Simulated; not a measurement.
# Sm3Mg3Pt3, PBE: a self-consistent calculation at fixed positions

Program: an electronic-structure code (development build), plane waves with its own PAW datasets. The cell is a crystal's, with a point defect. It was generated, and needn't be a real material.

## Input

Lengths are in Å, energies in eV and positions fractional. Keys for the starting density, mixing and convergence are left out.

```yaml
crystal:
  lattice:
    - [3.796654, 6.49938, -0.057312]
    - [-3.771139, 6.484648, 0.074775]
    - [-0.072764, 0.005554, 4.259746]
  atoms:
    - { symbol: Sm, position: [0.424651, 0.604458, 0.996281] }
    - { symbol: Sm, position: [0.58865, 0.99478, 0.024432] }
    - { symbol: Mg, position: [0.004857, 0.396821, 0.98698] }
    - { symbol: Pt, position: [0.994992, 0.014287, 0.005193] }
    - { symbol: Mg, position: [0.748147, 0.240763, 0.469996] }
    - { symbol: Mg, position: [0.264959, 0.986307, 0.472986] }
    - { symbol: Sm, position: [0.01326, 0.744833, 0.501767] }
    - { symbol: Pt, position: [0.322745, 0.317105, 0.481511] }
    - { symbol: Pt, position: [0.628781, 0.688194, 0.535804] }
kpoints:
  mp_grid: { grid: [3, 3, 4], shift: [0.5, 0.0, 0.5] }
magnetization:
  spin_polarized: false
scf:
  occupations: { method: fermi_dirac }
  lower_state_search: "off"
hamiltonian:
  pseudopotentials: { kind: paw }
  xc: pbe
basis:
  ecutwfc: 420
```

## Result

- Free energy: -68067.3083 eV per cell, -7563.0343 eV per atom (its zero depends on the PAW datasets)
- Energy extrapolated to zero smearing: -68066.1072 eV per cell
- Valence electrons: 132
- k-points at the start of the run: 18
- Spin: not polarised

Electrons near each atom are the smooth valence density's integral over a sphere (radii in Å: Sm 1.40, Mg 1.40, Pt 1.40). The spheres may overlap, only waves up to 11 Å⁻¹ are summed, and the values aren't ionic charges.

| Atom | Electrons |
|---|---|
| Sm 1 | 13.75 |
| Sm 2 | 13.71 |
| Mg 3 | 8.80 |
| Pt 4 | 17.00 |
| Mg 5 | 8.99 |
| Mg 6 | 9.18 |
| Sm 7 | 13.82 |
| Pt 8 | 16.91 |
| Pt 9 | 17.02 |

Long-wave Fourier components of the smooth valence density, as the integral over the cell of the density times exp(-iG·r), in electrons:

| h k l | d, Å | Re | Im |
|---|---|---|---|
| 1 0 0 | 6.547 | -4.19 | -2.72 |
| 0 1 0 | 6.525 | 8.12 | 7.49 |
| 1 1 0 | 6.492 | 3.11 | 1.08 |
| 0 0 1 | 4.258 | -10.3 | -2.57 |
| 1 -1 0 | 3.782 | 17.4 | 8.39 |
| 2 1 0 | 3.763 | 19.3 | 9.49 |
| 1 2 0 | 3.750 | 15.7 | 6.02 |
| 0 1 1 | 3.618 | 5.48 | -6.95 |
| 1 0 -1 | 3.617 | 9.75 | 3.82 |
| 1 1 1 | 3.565 | 16.1 | -4.43 |
| 1 1 -1 | 3.556 | 9.03 | -2.42 |
| 1 0 1 | 3.524 | 5.24 | 4.24 |
| 0 1 -1 | 3.516 | 15.4 | 2.08 |
| 2 0 0 | 3.274 | 15.6 | -3.25 |

This state isn't known to be the ground state. Spin polarisation was switched off, and a magnetic state may lie much lower.
